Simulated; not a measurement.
# La4In4O11, LDA: a self-consistent calculation at fixed positions

Program: an electronic-structure code (development build), plane waves with its own PAW datasets. The cell is a crystal's, with a point defect. It was generated, and needn't be a real material.

## Input

Lengths are in Å, energies in eV and positions fractional. Keys for the starting density, mixing and convergence are left out.

```yaml
crystal:
  lattice:
    - [2.995867, 5.073993, -0.106962]
    - [-2.987389, 1.585613, 4.728678]
    - [5.808854, -3.377899, 4.700131]
  atoms:
    - { symbol: La, position: [0.01041, 0.510967, 0.246238] }
    - { symbol: La, position: [0.513519, 0.993255, 0.73901] }
    - { symbol: La, position: [0.002167, 0.503024, 0.748294] }
    - { symbol: La, position: [0.486332, 0.001589, 0.256055] }
    - { symbol: In, position: [0.016446, 0.00343, 0.009587] }
    - { symbol: In, position: [0.512159, 0.505474, 0.510082] }
    - { symbol: In, position: [0.010981, 0.011829, 0.49285] }
    - { symbol: In, position: [0.484334, 0.513433, 0.0029] }
    - { symbol: O, position: [0.267877, 0.244926, 0.499094] }
    - { symbol: O, position: [0.757278, 0.730017, 0.015217] }
    - { symbol: O, position: [0.269691, 0.76145, 0.998617] }
    - { symbol: O, position: [0.485269, 0.518723, 0.254583] }
    - { symbol: O, position: [0.974608, 0.004195, 0.752082] }
    - { symbol: O, position: [0.253203, 0.258503, 0.997553] }
    - { symbol: O, position: [0.73928, 0.763427, 0.498698] }
    - { symbol: O, position: [0.257173, 0.750776, 0.519105] }
    - { symbol: O, position: [0.7587, 0.249574, 0.016973] }
    - { symbol: O, position: [0.030451, 0.011694, 0.23717] }
    - { symbol: O, position: [0.490034, 0.504934, 0.750578] }
kpoints:
  mp_grid: { grid: [3, 3, 3], shift: [0.5, 0.5, 0.0] }
magnetization:
  spin_polarized: false
scf:
  occupations: { method: fermi_dirac, width: 0.0107 }
  lower_state_search: "off"
hamiltonian:
  pseudopotentials: { kind: paw }
  xc: lda
basis:
  ecutwfc: 420
```

## Result

- Free energy: -52253.3116 eV per cell, -2750.1743 eV per atom (its zero depends on the PAW datasets)
- Energy extrapolated to zero smearing: -52253.3116 eV per cell
- Valence electrons: 162
- k-points at the start of the run: 14
- Spin: not polarised

Electrons near each atom are the smooth valence density's integral over a sphere (radii in Å: La 1.40, In 1.40, O 0.95). The spheres may overlap, only waves up to 11 Å⁻¹ are summed, and the values aren't ionic charges.

| Atom | Electrons |
|---|---|
| La 1 | 8.02 |
| La 2 | 8.02 |
| La 3 | 8.00 |
| La 4 | 8.02 |
| In 5 | 12.36 |
| In 6 | 12.21 |
| In 7 | 11.96 |
| In 8 | 12.36 |
| O 9 | 5.68 |
| O 10 | 5.65 |
| O 11 | 5.70 |
| O 12 | 5.65 |
| O 13 | 5.61 |
| O 14 | 5.71 |
| O 15 | 5.67 |
| O 16 | 5.64 |
| O 17 | 5.58 |
| O 18 | 5.74 |
| O 19 | 5.69 |

Long-wave Fourier components of the smooth valence density, as its integral over the cell times exp(-iG·r), in electrons:

| h k l | d, Å | Re | Im |
|---|---|---|---|
| 0 0 1 | 8.200 | 5.39 | -1.13 |
| 1 0 0 | 5.888 | -1.64 | -9.27 |
| 0 1 0 | 5.809 | 0.13 | 6.92 |
| 1 0 -1 | 4.795 | 4.30 | 4.61 |
| 1 0 1 | 4.771 | 0.55 | 1.62 |
| 0 1 -1 | 4.763 | -0.85 | -2.92 |
| 0 1 1 | 4.717 | -1.91 | -5.78 |
| 1 -1 0 | 4.223 | 39.1 | 2.82 |
| 0 0 2 | 4.100 | 28.9 | -5.95 |
| 1 1 0 | 4.053 | 28.8 | -4.34 |
| 1 -1 1 | 3.760 | -6.46 | -0.30 |
| 1 -1 -1 | 3.749 | -1.98 | 1.74 |
| 1 1 -1 | 3.649 | 8.20 | -0.48 |
| 1 1 1 | 3.617 | 3.23 | -0.13 |

This state isn't known to be the ground state.
